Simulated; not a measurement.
# Eu3TaO6, r2SCAN: a self-consistent calculation at fixed positions

Program: an electronic-structure code (development build), plane waves with its own PAW datasets. The cell is a slab in vacuum. It was generated, and needn't be a real material.

## Input

Lengths are in Å, energies in eV and positions fractional. Keys for the starting density, mixing and convergence are left out.

```yaml
crystal:
  lattice:
    - [8.560743, 0.0, 0.0]
    - [0.010607, -6.081028, 0.0]
    - [0.0, 0.0, 18.71266926]
  atoms:
    - { symbol: Eu, position: [0.615346, 0.144801, 0.46390999] }
    - { symbol: Ta, position: [0.120445, 0.160351, 0.46311405] }
    - { symbol: O, position: [0.602663, 0.873799, 0.54343207] }
    - { symbol: O, position: [0.36429, 0.107856, 0.4569549] }
    - { symbol: O, position: [0.170999, 0.884535, 0.53340323] }
    - { symbol: O, position: [0.858476, 0.161307, 0.46707886] }
    - { symbol: O, position: [0.122121, 0.395828, 0.53162564] }
    - { symbol: O, position: [0.608298, 0.393106, 0.54576229] }
    - { symbol: Eu, position: [0.331207, 0.662637, 0.45423771] }
    - { symbol: Eu, position: [0.874923, 0.611129, 0.460028] }
kpoints:
  mp_grid: { grid: [2, 3, 1], shift: [0.0, 0.0, 0.0] }
magnetization:
  spin_polarized: false
scf:
  occupations: { method: fermi_dirac }
  lower_state_search: standard
hamiltonian:
  pseudopotentials: { kind: paw }
  xc: r2scan
efield:
  axis: 3
  dipole_correction: true
basis:
  ecutwfc: 500
```

## Result

- Free energy: -39672.8894 eV per cell, -3967.2889 eV per atom (its zero depends on the PAW datasets)
- Energy extrapolated to zero smearing: -39672.6584 eV per cell
- Valence electrons: 100
- k-points at the start of the run: 4
- Spin: not polarised

Electrons near each atom are the smooth valence density's integral over a sphere (radii in Å: Eu 1.40, Ta 1.40, O 0.95). The spheres may overlap, only waves up to 11 Å⁻¹ are summed, and the values aren't ionic charges.

| Atom | Electrons |
|---|---|
| Eu 1 | 15.05 |
| Ta 2 | 11.06 |
| O 3 | 5.39 |
| O 4 | 5.64 |
| O 5 | 5.47 |
| O 6 | 5.63 |
| O 7 | 5.56 |
| O 8 | 5.42 |
| Eu 9 | 14.54 |
| Eu 10 | 14.52 |

Long-wave Fourier components of the smooth valence density, as its integral over the cell times exp(-iG·r), in electrons:

| h k l | d, Å | Re | Im |
|---|---|---|---|
| 0 0 1 | 18.713 | -95.4 | -12.2 |
| 0 0 2 | 9.356 | 82.7 | 22.2 |
| 1 0 0 | 8.561 | -2.29 | -2.15 |
| 1 0 1 | 7.785 | 0.96 | 0.96 |
| 1 0 -1 | 7.785 | 3.13 | 2.89 |
| 1 0 2 | 6.316 | 0.46 | 0.27 |
| 1 0 -2 | 6.316 | -3.00 | -3.01 |
| 0 0 3 | 6.238 | -64.5 | -28.6 |
| 0 1 0 | 6.081 | 2.98 | -6.78 |
| 0 1 1 | 5.783 | -4.22 | 6.24 |
| 0 1 -1 | 5.783 | -1.87 | 7.12 |
| 0 1 2 | 5.099 | 5.42 | -5.45 |
| 0 1 -2 | 5.099 | 0.91 | -7.32 |
| 1 0 3 | 5.041 | -1.69 | -1.24 |

This state isn't known to be the ground state.
